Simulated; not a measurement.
# Sc6Os2, revPBE with spin-orbit coupling: a self-consistent calculation at fixed positions

Program: an electronic-structure code (development build), plane waves with its own PAW datasets. The cell is a known structure type with other elements put in, at an estimated volume. It was generated, and needn't be a real material.

## Input

Lengths are in Å, energies in eV and positions fractional. Keys for the starting density, mixing and convergence are left out.

```yaml
crystal:
  lattice:
    - [5.382326, 0.0, 0.0]
    - [0.0, 5.382326, 0.0]
    - [0.0, 0.0, 5.382326]
  atoms:
    - { symbol: Sc, position: [0.25, 0.0, 0.5] }
    - { symbol: Sc, position: [0.5, 0.75, 0.0] }
    - { symbol: Sc, position: [0.75, 0.0, 0.5] }
    - { symbol: Sc, position: [0.5, 0.25, 0.0] }
    - { symbol: Sc, position: [0.0, 0.5, 0.75] }
    - { symbol: Sc, position: [0.0, 0.5, 0.25] }
    - { symbol: Os, position: [0.0, 0.0, 0.0] }
    - { symbol: Os, position: [0.5, 0.5, 0.5] }
kpoints:
  mp_grid: { grid: [4, 4, 4], shift: [0.5, 0.5, 0.5] }
magnetization:
  noncollinear: true
  spin_orbit: true
scf:
  occupations: { method: fermi_dirac }
hamiltonian:
  pseudopotentials: { kind: paw_fr }
  xc: revpbe
basis:
  ecutwfc: 420
```

## Result

- Free energy: -35680.3278 eV per cell, -4460.0410 eV per atom (its zero depends on the PAW datasets)
- Energy extrapolated to zero smearing: -35680.0837 eV per cell
- Valence electrons: 98
- k-points at the start of the run: 4
- Spin: spinor wavefunctions, with every site's spin moment under 0.01 μB

Electrons near each atom are the smooth valence density's integral over a sphere (radii in Å: Sc 1.40, Os 1.40). The spheres may overlap, only waves up to 11 Å⁻¹ are summed, and the values aren't ionic charges.

| Atom | Electrons |
|---|---|
| Sc 1 | 9.69 |
| Sc 2 | 9.69 |
| Sc 3 | 9.69 |
| Sc 4 | 9.69 |
| Sc 5 | 9.69 |
| Sc 6 | 9.69 |
| Os 7 | 14.69 |
| Os 8 | 14.69 |

Long-wave Fourier components of the smooth valence density, as its integral over the cell times exp(-iG·r), in electrons:

| h k l | d, Å | Re | Im |
|---|---|---|---|
| 0 1 1 | 3.806 | 7.27 | 0.00 |
| 0 1 -1 | 3.806 | 7.27 | 0.00 |
| 1 0 1 | 3.806 | 7.27 | 0.00 |
| 1 0 -1 | 3.806 | 7.27 | 0.00 |
| 1 1 0 | 3.806 | 7.27 | 0.00 |
| 1 -1 0 | 3.806 | 7.27 | 0.00 |
| 0 0 2 | 2.691 | 27.4 | 0.00 |
| 0 2 0 | 2.691 | 27.4 | 0.00 |
| 2 0 0 | 2.691 | 27.4 | 0.00 |
| 0 1 2 | 2.407 | 20.5 | 0.00 |
| 0 1 -2 | 2.407 | 20.5 | 0.00 |
| 0 2 1 | 2.407 | -20.5 | 0.00 |
| 0 2 -1 | 2.407 | -20.5 | 0.00 |
| 1 0 2 | 2.407 | -20.5 | 0.00 |

This state isn't known to be the ground state.
